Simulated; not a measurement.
# Sn2H8, PBEsol: a self-consistent calculation at fixed positions

Program: an electronic-structure code (development build), plane waves with its own PAW datasets. The cell is strained, with displaced atoms. It was generated, and needn't be a real material.

## Input

Lengths are in Å, energies in eV and positions fractional. Keys for the starting density, mixing and convergence are left out.

```yaml
crystal:
  lattice:
    - [0.012325, 4.535964, -0.027687]
    - [4.473541, -2.255956, 0.019514]
    - [-0.158256, 2.314069, -7.824833]
  atoms:
    - { symbol: Sn, position: [0.913422, 0.728189, 0.752464] }
    - { symbol: Sn, position: [0.081575, 0.256942, 0.261191] }
    - { symbol: H, position: [0.907153, 0.441695, 0.815189] }
    - { symbol: H, position: [0.305422, 0.039511, 0.727216] }
    - { symbol: H, position: [0.077008, 0.574978, 0.206426] }
    - { symbol: H, position: [0.702327, 0.948639, 0.291264] }
    - { symbol: H, position: [0.749493, 0.641088, 0.567805] }
    - { symbol: H, position: [0.625192, 0.830334, 0.944628] }
    - { symbol: H, position: [0.262441, 0.350274, 0.416098] }
    - { symbol: H, position: [0.325762, 0.103847, 0.057415] }
kpoints:
  mp_grid: { grid: [5, 4, 3], shift: [0.5, 0.0, 0.0] }
magnetization:
  spin_polarized: false
scf:
  occupations: { method: methfessel_paxton, width: 0.1143 }
  lower_state_search: "off"
hamiltonian:
  pseudopotentials: { kind: paw }
  xc: pbesol
basis:
  ecutwfc: 420
```

## Result

- Free energy: -12021.1008 eV per cell, -1202.1101 eV per atom (its zero depends on the PAW datasets)
- Energy extrapolated to zero smearing: -12021.1008 eV per cell
- Valence electrons: 36
- k-points at the start of the run: 31
- Spin: not polarised

Electrons near each atom are the smooth valence density's integral over a sphere (radii in Å: Sn 1.40, H 0.66). The spheres may overlap, only waves up to 11 Å⁻¹ are summed, and the values aren't ionic charges.

| Atom | Electrons |
|---|---|
| Sn 1 | 12.56 |
| Sn 2 | 12.57 |
| H 3 | 0.71 |
| H 4 | 0.63 |
| H 5 | 0.63 |
| H 6 | 0.65 |
| H 7 | 0.61 |
| H 8 | 0.57 |
| H 9 | 0.69 |
| H 10 | 0.55 |

Long-wave Fourier components of the smooth valence density, as its integral over the cell times exp(-iG·r), in electrons:

| h k l | d, Å | Re | Im |
|---|---|---|---|
| 0 0 1 | 7.810 | -0.28 | -0.09 |
| 0 1 0 | 4.479 | -1.74 | 0.25 |
| 1 -1 1 | 3.929 | 17.9 | -1.47 |
| 1 0 1 | 3.926 | -11.1 | -0.04 |
| 1 0 0 | 3.925 | 16.9 | 0.21 |
| 0 1 -1 | 3.923 | 20.6 | 1.92 |
| 0 0 2 | 3.905 | -20.1 | 2.10 |
| 1 -1 0 | 3.889 | 8.38 | -0.51 |
| 0 1 1 | 3.848 | -18.4 | 0.02 |
| 1 -1 2 | 3.223 | -8.05 | 1.03 |
| 1 0 2 | 3.201 | -16.1 | 1.01 |
| 1 0 -1 | 3.199 | 8.43 | 0.47 |
| 1 -1 -1 | 3.159 | -18.2 | -0.16 |
| 0 1 -2 | 2.977 | 0.11 | 0.36 |

This state isn't known to be the ground state.
